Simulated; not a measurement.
# Au4Cs4O4, PBE: a self-consistent calculation at fixed positions

Program: an electronic-structure code (development build), plane waves with its own PAW datasets. The cell is a known structure type with other elements put in, at an estimated volume. It was generated, and needn't be a real material.

## Input

Lengths are in Å, energies in eV and positions fractional. Keys for the starting density, mixing and convergence are left out.

```yaml
crystal:
  lattice:
    - [0.0, 0.0, 6.205747]
    - [5.154693, -5.154693, 3.102874]
    - [5.154693, 5.154693, -3.102874]
  atoms:
    - { symbol: Au, position: [0.397, 0.206, 0.5] }
    - { symbol: Au, position: [0.397, 0.5, 0.794] }
    - { symbol: Au, position: [0.103, 0.794, 0.5] }
    - { symbol: Au, position: [0.103, 0.5, 0.206] }
    - { symbol: Cs, position: [0.749, 0.188, 0.186] }
    - { symbol: Cs, position: [0.063, 0.186, 0.812] }
    - { symbol: Cs, position: [0.751, 0.812, 0.814] }
    - { symbol: Cs, position: [0.437, 0.814, 0.188] }
    - { symbol: O, position: [0.248, 0.193, 0.189] }
    - { symbol: O, position: [0.559, 0.189, 0.807] }
    - { symbol: O, position: [0.252, 0.807, 0.811] }
    - { symbol: O, position: [0.941, 0.811, 0.193] }
kpoints:
  mp_grid: { grid: [4, 3, 3], shift: [0.0, 0.0, 0.0] }
magnetization:
  spin_polarized: false
scf:
  occupations: { method: fermi_dirac }
  lower_state_search: "off"
hamiltonian:
  pseudopotentials: { kind: paw }
  xc: pbe
basis:
  ecutwfc: 420
```

## Result

- Free energy: -77548.2474 eV per cell, -6462.3539 eV per atom (its zero depends on the PAW datasets)
- Energy extrapolated to zero smearing: -77548.2473 eV per cell
- Valence electrons: 136
- k-points at the start of the run: 19
- Spin: not polarised

Electrons near each atom are the smooth valence density's integral over a sphere (radii in Å: Au 1.40, Cs 1.40, O 0.95). The spheres may overlap, only waves up to 11 Å⁻¹ are summed, and the values aren't ionic charges.

| Atom | Electrons |
|---|---|
| Au 1 | 17.68 |
| Au 2 | 17.68 |
| Au 3 | 17.68 |
| Au 4 | 17.68 |
| Cs 5 | 6.72 |
| Cs 6 | 6.72 |
| Cs 7 | 6.72 |
| Cs 8 | 6.72 |
| O 9 | 5.48 |
| O 10 | 5.48 |
| O 11 | 5.48 |
| O 12 | 5.48 |

Long-wave Fourier components of the smooth valence density, as the integral over the cell of the density times exp(-iG·r), in electrons:

| h k l | d, Å | Re | Im |
|---|---|---|---|
| 0 1 0 | 7.290 | -5.59 | 0.00 |
| 0 0 1 | 7.290 | -5.59 | 0.00 |
| 1 0 0 | 5.317 | 0.00 | -38.5 |
| 1 0 -1 | 5.317 | 0.00 | 38.5 |
| 1 1 0 | 5.317 | 0.00 | 38.5 |
| 1 1 -1 | 5.317 | 0.00 | -38.5 |
| 0 1 1 | 5.155 | -11.0 | 0.00 |
| 0 1 -1 | 5.155 | -11.0 | 0.00 |
| 1 2 0 | 3.701 | 0.00 | 10.8 |
| 1 0 1 | 3.701 | 0.00 | -10.8 |
| 1 1 1 | 3.701 | 0.00 | 10.5 |
| 1 2 -1 | 3.701 | 0.00 | -10.5 |
| 1 -1 0 | 3.701 | 0.00 | -10.5 |
| 1 -1 -1 | 3.701 | 0.00 | 10.8 |

This state isn't known to be the ground state.
